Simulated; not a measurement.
# S2TlCo2, PBE +U: a self-consistent calculation at fixed positions

Program: an electronic-structure code (development build), plane waves with its own PAW datasets. The cell is a slab in vacuum. It was generated, and needn't be a real material.

## Input

Lengths are in Å, energies in eV and positions fractional. Keys for the starting density, mixing and convergence are left out.

```yaml
crystal:
  lattice:
    - [3.668429, 0.0, 0.0]
    - [-0.07806, -3.55265, 0.0]
    - [0.0, 0.0, 22.080297]
  atoms:
    - { symbol: S, position: [0.401092, 0.604322, 0.045903] }
    - { symbol: S, position: [0.918976, 0.10466, 0.157058] }
    - { symbol: Tl, position: [0.451844, 0.620046, 0.239058] }
    - { symbol: Co, position: [0.455273, 0.199317, 0.096601], spin: 3.0 }
    - { symbol: Co, position: [0.983678, 0.602079, 0.095721], spin: -3.0 }
kpoints:
  mp_grid: { grid: [5, 5, 1], shift: [0.5, 0.0, 0.0] }
magnetization:
  spin_polarized: true
scf:
  occupations: { method: fermi_dirac }
hamiltonian:
  pseudopotentials: { kind: paw }
  xc: pbe
  hubbard:
    sites: [{ species: Co, l: d, u_eff: 3.57 }]
    projectors: all-electron-ortho-atomic
basis:
  ecutwfc: 420
```

## Result

- Free energy: -23495.0854 eV per cell, -4699.0171 eV per atom (its zero depends on the PAW datasets)
- Energy extrapolated to zero smearing: -23495.0515 eV per cell
- Valence electrons: 59
- k-points at the start of the run: 13
- Spin: collinear
- Total spin moment of the cell: about 0.0 μB

Electrons near each atom are the smooth valence density's integral over a sphere (radii in Å: S 1.32, Tl 1.40, Co 1.39). The spheres may overlap, only waves up to 11 Å⁻¹ are summed, and the values aren't ionic charges. The spin moments are the program's own, from other spheres that don't overlap.

| Atom | Electrons | Spin moment, μB |
|---|---|---|
| S 1 | 6.39 | 0.00 |
| S 2 | 5.60 | 0.00 |
| Tl 3 | 11.16 | 0.00 |
| Co 4 | 17.65 | 1.36 |
| Co 5 | 17.60 | -1.43 |

Long-wave Fourier components of the smooth valence density, as the integral over the cell of the density times exp(-iG·r), in electrons:

| h k l | d, Å | Re | Im |
|---|---|---|---|
| 0 0 1 | 22.080 | 37.6 | -38.5 |
| 0 0 2 | 11.040 | 2.13 | -40.9 |
| 0 0 3 | 7.360 | -11.8 | -24.8 |
| 0 0 4 | 5.520 | -14.2 | -18.4 |
| 0 0 5 | 4.416 | -24.3 | -12.4 |
| 0 0 6 | 3.680 | -29.3 | 7.30 |
| 1 0 0 | 3.667 | -7.20 | -5.24 |
| 1 0 1 | 3.618 | -4.12 | 2.75 |
| 1 0 -1 | 3.618 | 1.90 | -9.02 |
| 0 1 0 | 3.553 | -12.5 | 0.69 |
| 0 1 1 | 3.507 | -5.36 | 5.38 |
| 0 1 -1 | 3.507 | -8.51 | -10.8 |
| 1 0 2 | 3.481 | 2.33 | -1.22 |
| 1 0 -2 | 3.481 | 6.60 | -0.15 |

This state isn't known to be the ground state.
